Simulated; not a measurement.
# DyC2Ni, PBE +U: a self-consistent calculation at fixed positions

Program: an electronic-structure code (development build), plane waves with its own PAW datasets. The cell is strained, with displaced atoms. It was generated, and needn't be a real material.

## Input

Lengths are in Å, energies in eV and positions fractional. Keys for the starting density, mixing and convergence are left out.

```yaml
crystal:
  lattice:
    - [-3.666516, 0.001017, 0.004759]
    - [-0.003389, -2.216153, 2.950061]
    - [-0.004674, 2.267456, 2.988338]
  atoms:
    - { symbol: Dy, position: [0.992676, 0.009492, 0.99506] }
    - { symbol: C, position: [0.497595, 0.135879, 0.46233] }
    - { symbol: C, position: [0.498676, 0.459368, 0.144575] }
    - { symbol: Ni, position: [0.513206, 0.617788, 0.620769] }
kpoints:
  mp_grid: { grid: [5, 5, 5], shift: [0.0, 0.5, 0.0] }
magnetization:
  spin_polarized: true
scf:
  occupations: { method: fermi_dirac }
hamiltonian:
  pseudopotentials: { kind: paw }
  xc: pbe
  hubbard:
    projectors: all-electron-ortho-atomic
    sites:
      - { species: Dy, l: f, u: 6.53, j: 0.53 }
      - { species: Ni, l: d, u: 4.35, j: 0.52 }
basis:
  ecutwfc: 420
```

## Result

- Free energy: -16945.6303 eV per cell, -4236.4076 eV per atom (its zero depends on the PAW datasets)
- Energy extrapolated to zero smearing: -16945.6074 eV per cell
- Valence electrons: 46
- k-points at the start of the run: 63
- Spin: collinear
- Total spin moment of the cell: about 5.1 μB

Electrons near each atom are the smooth valence density's integral over a sphere (radii in Å: Dy 1.40, C 1.06, Ni 1.38). The spheres may overlap, only waves up to 11 Å⁻¹ are summed, and the values aren't ionic charges. The spin moments are the program's own, from other spheres that don't overlap.

| Atom | Electrons | Spin moment, μB |
|---|---|---|
| Dy 1 | 17.78 | 4.99 |
| C 2 | 4.16 | -0.01 |
| C 3 | 4.12 | -0.01 |
| Ni 4 | 18.69 | 0.03 |

Long-wave Fourier components of the smooth valence density, as its integral over the cell times exp(-iG·r), in electrons:

| h k l | d, Å | Re | Im |
|---|---|---|---|
| 1 0 0 | 3.667 | -6.15 | 1.83 |
| 0 0 1 | 3.608 | 2.38 | 7.83 |
| 0 1 0 | 3.549 | 2.24 | 6.38 |
| 0 1 1 | 2.969 | 9.56 | -11.2 |
| 1 0 1 | 2.574 | 20.0 | -6.54 |
| 1 0 -1 | 2.569 | 21.5 | 6.08 |
| 1 1 0 | 2.551 | 20.0 | -7.40 |
| 1 -1 0 | 2.548 | 21.4 | 6.87 |
| 1 1 1 | 2.310 | 12.8 | 9.98 |
| 1 -1 -1 | 2.304 | 10.7 | -8.85 |
| 0 1 -1 | 2.242 | 19.7 | -0.72 |
| 1 -1 1 | 1.913 | -1.12 | 2.09 |
| 1 1 -1 | 1.912 | -1.07 | 0.33 |
| 2 0 0 | 1.833 | 18.9 | -0.86 |

This state isn't known to be the ground state. An open f shell has many self-consistent states, and a run often ends in a higher one.
